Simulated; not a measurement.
# CrK3O8, PBE +U: a self-consistent calculation at fixed positions

Program: an electronic-structure code (development build), plane waves with its own PAW datasets. The cell matches entry 4320923 of the Crystallography Open Database, at 1.022 times its volume per atom.

## Input

Lengths are in Å, energies in eV and positions fractional. Keys for the starting density, mixing and convergence are left out.

```yaml
crystal:
  lattice:
    - [-3.37157896, 3.37157896, 3.81460867]
    - [3.37157896, -3.37157896, 3.81460867]
    - [3.37157896, 3.37157896, -3.81460867]
  atoms:
    - { symbol: Cr, position: [0.0, 0.0, 0.0] }
    - { symbol: K, position: [0.5, 0.5, 0.0] }
    - { symbol: K, position: [0.75, 0.25, 0.5] }
    - { symbol: K, position: [0.25, 0.75, 0.5] }
    - { symbol: O, position: [0.31733, 0.31733, 0.26966] }
    - { symbol: O, position: [0.68267, 0.95233, 0.0] }
    - { symbol: O, position: [0.04767, 0.04767, 0.73034] }
    - { symbol: O, position: [0.95233, 0.68267, 0.0] }
    - { symbol: O, position: [0.21971, 0.21971, 0.41322] }
    - { symbol: O, position: [0.78029, 0.19351, 0.0] }
    - { symbol: O, position: [0.80649, 0.80649, 0.58678] }
    - { symbol: O, position: [0.19351, 0.78029, 0.0] }
kpoints:
  mp_grid: { grid: [4, 4, 4], shift: [0.5, 0.5, 0.5] }
magnetization:
  spin_polarized: true
scf:
  occupations: { method: fermi_dirac }
hamiltonian:
  pseudopotentials: { kind: paw }
  xc: pbe
  hubbard:
    projectors: all-electron-ortho-atomic
    sites: [{ species: Cr, l: d, u_eff: 5.01 }]
basis:
  ecutwfc: 420
```

## Result

- Free energy: -12519.6512 eV per cell, -1043.3043 eV per atom (its zero depends on the PAW datasets)
- Energy extrapolated to zero smearing: -12519.6511 eV per cell
- Valence electrons: 89
- k-points at the start of the run: 11
- Spin: collinear
- Total spin moment of the cell: about 1.0 μB

Electrons near each atom are the smooth valence density's integral over a sphere (radii in Å: Cr 1.40, K 1.40, O 0.95). The spheres may overlap, only waves up to 11 Å⁻¹ are summed, and the values aren't ionic charges. The spin moments are the program's own, from other spheres that don't overlap.

| Atom | Electrons | Spin moment, μB |
|---|---|---|
| Cr 1 | 15.00 | 1.43 |
| K 2 | 7.85 | 0.00 |
| K 3 | 7.86 | 0.00 |
| K 4 | 7.86 | 0.00 |
| O 5 | 5.69 | -0.08 |
| O 6 | 5.69 | -0.08 |
| O 7 | 5.69 | -0.08 |
| O 8 | 5.69 | -0.08 |
| O 9 | 5.66 | -0.06 |
| O 10 | 5.66 | -0.06 |
| O 11 | 5.66 | -0.06 |
| O 12 | 5.66 | -0.06 |

Eigenvalues of the Hubbard occupation matrices (spin up; spin down):

- Cr 1 3d: 0.35 0.55 0.55 0.57 0.98; 0.10 0.26 0.30 0.30 0.33

Long-wave Fourier components of the smooth valence density, as its integral over the cell times exp(-iG·r), in electrons:

| h k l | d, Å | Re | Im |
|---|---|---|---|
| 0 1 0 | 5.053 | 16.4 | 0.00 |
| 0 1 -1 | 5.053 | 16.4 | 0.00 |
| 1 0 0 | 5.053 | 16.4 | 0.00 |
| 1 0 -1 | 5.053 | 16.4 | 0.00 |
| 1 -1 0 | 4.768 | 15.4 | 0.00 |
| 0 0 1 | 4.768 | 15.4 | 0.00 |
| 1 1 -1 | 3.815 | 10.8 | 0.00 |
| 1 -1 -1 | 3.372 | 8.27 | 0.00 |
| 1 -1 1 | 3.372 | 8.27 | 0.00 |
| 0 2 -1 | 2.979 | 20.3 | -9.67 |
| 1 1 0 | 2.979 | 20.3 | 9.67 |
| 2 0 -1 | 2.979 | 20.3 | -9.67 |
| 1 1 -2 | 2.979 | 20.3 | 9.67 |
| 0 1 1 | 2.804 | -0.32 | 11.9 |

This state isn't known to be the ground state.
